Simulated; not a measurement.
# N8Sc6Rh2, PBE: a self-consistent calculation at fixed positions

Program: an electronic-structure code (development build), plane waves with its own PAW datasets. The cell is a known structure type with other elements put in, then strained and with its atoms displaced. It was generated, and needn't be a real material.

## Input

Lengths are in Å, energies in eV and positions fractional. Keys for the starting density, mixing and convergence are left out.

```yaml
crystal:
  lattice:
    - [5.426109, -0.062336, 0.023227]
    - [2.781259, -6.106326, -0.126648]
    - [1.480604, -0.138686, -5.608733]
  atoms:
    - { symbol: "N", position: [0.285765, 0.256892, 0.941873] }
    - { symbol: "N", position: [0.458332, 0.265407, 0.082094] }
    - { symbol: "N", position: [0.699877, 0.740927, 0.073947] }
    - { symbol: "N", position: [0.561884, 0.74667, 0.898832] }
    - { symbol: Sc, position: [0.320154, 0.36812, 0.490209] }
    - { symbol: Sc, position: [0.681782, 0.618444, 0.500795] }
    - { symbol: Sc, position: [0.786875, 0.001793, 0.748438] }
    - { symbol: Sc, position: [0.256846, 0.985144, 0.250745] }
    - { symbol: "N", position: [0.057826, 0.756188, 0.414773] }
    - { symbol: "N", position: [0.208149, 0.738449, 0.567779] }
    - { symbol: "N", position: [0.944266, 0.257077, 0.564983] }
    - { symbol: "N", position: [0.767107, 0.273666, 0.416521] }
    - { symbol: Rh, position: [0.254779, 0.005646, 0.731666] }
    - { symbol: Rh, position: [0.757425, 0.992855, 0.267946] }
    - { symbol: Sc, position: [0.176231, 0.614732, 0.004206] }
    - { symbol: Sc, position: [0.813752, 0.360682, 0.026427] }
kpoints:
  mp_grid: { grid: [4, 3, 3], shift: [0.0, 0.5, 0.0] }
magnetization:
  spin_polarized: false
scf:
  occupations: { method: fermi_dirac }
  lower_state_search: "off"
hamiltonian:
  pseudopotentials: { kind: paw }
  xc: pbe
basis:
  ecutwfc: 420
```

## Result

- Free energy: -28702.1622 eV per cell, -1793.8851 eV per atom (its zero depends on the PAW datasets)
- Energy extrapolated to zero smearing: -28702.0554 eV per cell
- Valence electrons: 140
- k-points at the start of the run: 19
- Spin: not polarised

Electrons near each atom are the smooth valence density's integral over a sphere (radii in Å: N 1.02, Sc 1.40, Rh 1.40). The spheres may overlap, only waves up to 11 Å⁻¹ are summed, and the values aren't ionic charges.

| Atom | Electrons |
|---|---|
| N 1 | 5.13 |
| N 2 | 5.17 |
| N 3 | 5.16 |
| N 4 | 5.15 |
| Sc 5 | 9.84 |
| Sc 6 | 9.82 |
| Sc 7 | 9.87 |
| Sc 8 | 9.90 |
| N 9 | 5.43 |
| N 10 | 5.36 |
| N 11 | 5.19 |
| N 12 | 5.22 |
| Rh 13 | 16.58 |
| Rh 14 | 16.69 |
| Sc 15 | 9.79 |
| Sc 16 | 9.87 |

Long-wave Fourier components of the smooth valence density, as its integral over the cell times exp(-iG·r), in electrons:

| h k l | d, Å | Re | Im |
|---|---|---|---|
| 0 1 0 | 6.069 | 20.6 | -0.64 |
| 0 0 1 | 5.611 | -3.82 | -3.15 |
| 1 1 0 | 4.839 | 2.60 | 0.18 |
| 1 0 0 | 4.802 | 0.99 | 0.53 |
| 1 1 1 | 4.220 | 9.05 | 0.30 |
| 0 1 1 | 4.215 | -3.42 | 0.88 |
| 1 0 1 | 4.102 | 12.3 | 0.65 |
| 0 1 -1 | 4.032 | -2.33 | -2.27 |
| 1 0 -1 | 3.318 | -16.2 | -0.28 |
| 1 1 -1 | 3.283 | -19.9 | 1.61 |
| 1 2 0 | 3.222 | 1.09 | -1.69 |
| 1 -1 0 | 3.189 | 1.72 | -0.90 |
| 1 2 1 | 3.055 | -1.88 | -3.00 |
| 0 2 0 | 3.035 | 7.33 | 2.75 |

This state isn't known to be the ground state.
